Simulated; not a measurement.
# Te8Os4, r2SCAN: a self-consistent calculation at fixed positions

Program: an electronic-structure code (development build), plane waves with its own PAW datasets. The cell matches entry 1539184 of the Crystallography Open Database, at 0.989 times its volume per atom.

## Input

Lengths are in Å, energies in eV and positions fractional. Keys for the starting density, mixing and convergence are left out.

```yaml
crystal:
  lattice:
    - [6.34591122, 0.0, 0.0]
    - [0.0, 6.34591122, 0.0]
    - [0.0, 0.0, 6.34591122]
  atoms:
    - { symbol: Te, position: [0.38, 0.38, 0.38] }
    - { symbol: Te, position: [0.12, 0.62, 0.88] }
    - { symbol: Te, position: [0.88, 0.12, 0.62] }
    - { symbol: Te, position: [0.62, 0.88, 0.12] }
    - { symbol: Te, position: [0.62, 0.62, 0.62] }
    - { symbol: Te, position: [0.88, 0.38, 0.12] }
    - { symbol: Te, position: [0.12, 0.88, 0.38] }
    - { symbol: Te, position: [0.38, 0.12, 0.88] }
    - { symbol: Os, position: [0.0, 0.0, 0.0] }
    - { symbol: Os, position: [0.5, 0.0, 0.5] }
    - { symbol: Os, position: [0.5, 0.5, 0.0] }
    - { symbol: Os, position: [0.0, 0.5, 0.5] }
kpoints:
  mp_grid: { grid: [3, 3, 3], shift: [0.0, 0.0, 0.0] }
magnetization:
  spin_polarized: false
scf:
  occupations: { method: gaussian, width: 0.132 }
  lower_state_search: "off"
hamiltonian:
  pseudopotentials: { kind: paw }
  xc: r2scan
basis:
  ecutwfc: 500
```

## Result

- Free energy: -101549.9389 eV per cell, -8462.4949 eV per atom (its zero depends on the PAW datasets)
- Energy extrapolated to zero smearing: -101549.9389 eV per cell
- Valence electrons: 192
- k-points at the start of the run: 4
- Spin: not polarised

Electrons near each atom are the smooth valence density's integral over a sphere (radii in Å: Te 1.40, Os 1.40). The spheres may overlap, only waves up to 11 Å⁻¹ are summed, and the values aren't ionic charges.

| Atom | Electrons |
|---|---|
| Te 1 | 14.34 |
| Te 2 | 14.34 |
| Te 3 | 14.34 |
| Te 4 | 14.34 |
| Te 5 | 14.34 |
| Te 6 | 14.34 |
| Te 7 | 14.34 |
| Te 8 | 14.34 |
| Os 9 | 15.09 |
| Os 10 | 15.09 |
| Os 11 | 15.09 |
| Os 12 | 15.09 |

Long-wave Fourier components of the smooth valence density, as its integral over the cell times exp(-iG·r), in electrons:

| h k l | d, Å | Re | Im |
|---|---|---|---|
| 1 1 1 | 3.664 | 9.98 | 0.00 |
| 1 1 -1 | 3.664 | 9.98 | 0.00 |
| 1 -1 1 | 3.664 | 9.98 | 0.00 |
| 1 -1 -1 | 3.664 | 9.98 | 0.00 |
| 0 0 2 | 3.173 | 43.8 | 0.00 |
| 0 2 0 | 3.173 | 43.8 | 0.00 |
| 2 0 0 | 3.173 | 43.8 | 0.00 |
| 0 2 1 | 2.838 | 48.5 | 0.00 |
| 0 2 -1 | 2.838 | -48.5 | 0.00 |
| 1 0 2 | 2.838 | 48.5 | 0.00 |
| 1 0 -2 | 2.838 | -48.5 | 0.00 |
| 2 1 0 | 2.838 | 48.5 | 0.00 |
| 2 -1 0 | 2.838 | -48.5 | 0.00 |
| 1 1 2 | 2.591 | -32.5 | 0.00 |

This state isn't known to be the ground state.
